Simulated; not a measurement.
# Na3SO4F, a composed functional: a self-consistent calculation at fixed positions

Program: an electronic-structure code (development build), plane waves with its own PAW datasets. The cell matches entry 9000296 of the Crystallography Open Database, at 1.050 times its volume per atom.

## Input

Lengths are in Å, energies in eV and positions fractional. Keys for the starting density, mixing and convergence are left out.

```yaml
crystal:
  lattice:
    - [4.925291, 0.0, 0.0]
    - [-0.154711, 4.922862, 0.0]
    - [-0.154711, -0.15965, 4.92027]
  atoms:
    - { symbol: Na, position: [0.5, 0.5, 0.0] }
    - { symbol: Na, position: [0.0, 0.5, 0.5] }
    - { symbol: Na, position: [0.5, 0.0, 0.5] }
    - { symbol: S, position: [0.496, 0.496, 0.496] }
    - { symbol: O, position: [0.315, 0.315, 0.315] }
    - { symbol: O, position: [0.671, 0.671, 0.325] }
    - { symbol: O, position: [0.325, 0.671, 0.671] }
    - { symbol: O, position: [0.671, 0.325, 0.671] }
    - { symbol: F, position: [0.0, 0.0, 0.0] }
kpoints:
  mp_grid: { grid: [4, 4, 4], shift: [0.5, 0.5, 0.5] }
magnetization:
  spin_polarized: false
scf:
  occupations: { method: fermi_dirac }
  lower_state_search: "off"
hamiltonian:
  pseudopotentials: { kind: paw }
  xc:
    exchange: { pbe: { weight: 1.0, kappa: 0.736, mu: 0.207 } }
    correlation: pbesol
basis:
  ecutwfc: 420
```

## Result

- Free energy: -8437.6854 eV per cell, -937.5206 eV per atom (its zero depends on the PAW datasets)
- Energy extrapolated to zero smearing: -8437.6854 eV per cell
- Valence electrons: 64
- k-points at the start of the run: 10
- Spin: not polarised

Electrons near each atom are the smooth valence density's integral over a sphere (radii in Å: Na 1.40, S 1.32, O 0.95, F 0.96). The spheres may overlap, only waves up to 11 Å⁻¹ are summed, and the values aren't ionic charges.

| Atom | Electrons |
|---|---|
| Na 1 | 9.27 |
| Na 2 | 9.27 |
| Na 3 | 9.27 |
| S 4 | 10.11 |
| O 5 | 5.97 |
| O 6 | 6.00 |
| O 7 | 6.00 |
| O 8 | 6.00 |
| F 9 | 6.62 |

Long-wave Fourier components of the smooth valence density, as the integral over the cell of the density times exp(-iG·r), in electrons:

| h k l | d, Å | Re | Im |
|---|---|---|---|
| 1 0 0 | 4.920 | -14.9 | -0.37 |
| 0 1 0 | 4.920 | -14.9 | -0.37 |
| 0 0 1 | 4.920 | -14.9 | -0.37 |
| 1 0 -1 | 3.537 | 6.20 | 0.00 |
| 1 -1 0 | 3.537 | 6.20 | 0.00 |
| 0 1 -1 | 3.537 | 6.20 | 0.00 |
| 1 1 0 | 3.424 | 5.54 | -0.13 |
| 1 0 1 | 3.424 | 5.54 | -0.13 |
| 0 1 1 | 3.424 | 5.54 | -0.13 |
| 1 1 -1 | 2.872 | 21.7 | -12.4 |
| 1 -1 1 | 2.872 | 21.7 | -12.4 |
| 1 -1 -1 | 2.872 | 21.7 | 12.4 |
| 1 1 1 | 2.753 | 20.3 | 12.4 |
| 2 0 0 | 2.460 | 15.6 | -0.44 |

This state isn't known to be the ground state.
